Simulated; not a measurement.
# BrSiSe3, r2SCAN: a self-consistent calculation at fixed positions

Program: an electronic-structure code (development build), plane waves with its own PAW datasets. The cell is a known structure type with other elements put in, at an estimated volume. It was generated, and needn't be a real material.

## Input

Lengths are in Å, energies in eV and positions fractional. Keys for the starting density, mixing and convergence are left out.

```yaml
crystal:
  lattice:
    - [3.33156, 5.770429, 0.0]
    - [-3.33156, 5.770429, 0.0]
    - [0.0, 0.0, 6.718952]
  atoms:
    - { symbol: Br, position: [0.3333, 0.3334, 0.4999] }
    - { symbol: Si, position: [0.0, 0.0, 0.3382] }
    - { symbol: Se, position: [0.0, 0.6601, 0.23403] }
    - { symbol: Se, position: [0.3399, 0.0, 0.23403] }
    - { symbol: Se, position: [0.6601, 0.3399, 0.23403] }
kpoints:
  mp_grid: { grid: [3, 3, 3], shift: [0.0, 0.0, 0.0] }
magnetization:
  spin_polarized: false
scf:
  occupations: { method: gaussian, width: 0.0675 }
  lower_state_search: "off"
hamiltonian:
  pseudopotentials: { kind: paw }
  xc: r2scan
basis:
  ecutwfc: 500
```

## Result

- Free energy: -19863.0785 eV per cell, -3972.6157 eV per atom (its zero depends on the PAW datasets)
- Energy extrapolated to zero smearing: -19863.0541 eV per cell
- Valence electrons: 59
- k-points at the start of the run: 14
- Spin: not polarised

Electrons near each atom are the smooth valence density's integral over a sphere (radii in Å: Br 1.40, Si 1.40, Se 1.40). The spheres may overlap, only waves up to 11 Å⁻¹ are summed, and the values aren't ionic charges.

| Atom | Electrons |
|---|---|
| Br 1 | 5.90 |
| Si 2 | 3.12 |
| Se 3 | 14.78 |
| Se 4 | 14.78 |
| Se 5 | 14.78 |

Long-wave Fourier components of the smooth valence density, as its integral over the cell times exp(-iG·r), in electrons:

| h k l | d, Å | Re | Im |
|---|---|---|---|
| 0 0 1 | 6.719 | -2.98 | -46.1 |
| 0 1 0 | 5.770 | -1.09 | -4.70 |
| 1 0 0 | 5.770 | -1.09 | -4.70 |
| 1 1 0 | 5.770 | -1.09 | 4.70 |
| 0 1 1 | 4.378 | 1.28 | 2.98 |
| 0 1 -1 | 4.378 | 1.19 | 4.72 |
| 1 0 1 | 4.378 | 1.27 | 2.98 |
| 1 0 -1 | 4.378 | 1.19 | 4.72 |
| 1 1 1 | 4.378 | 1.19 | -4.72 |
| 1 1 -1 | 4.378 | 1.27 | -2.98 |
| 0 0 2 | 3.360 | -31.3 | -5.65 |
| 1 -1 0 | 3.332 | -12.7 | -29.9 |
| 1 2 0 | 3.332 | -12.7 | -29.9 |
| 2 1 0 | 3.332 | -12.7 | 29.9 |

This state isn't known to be the ground state.
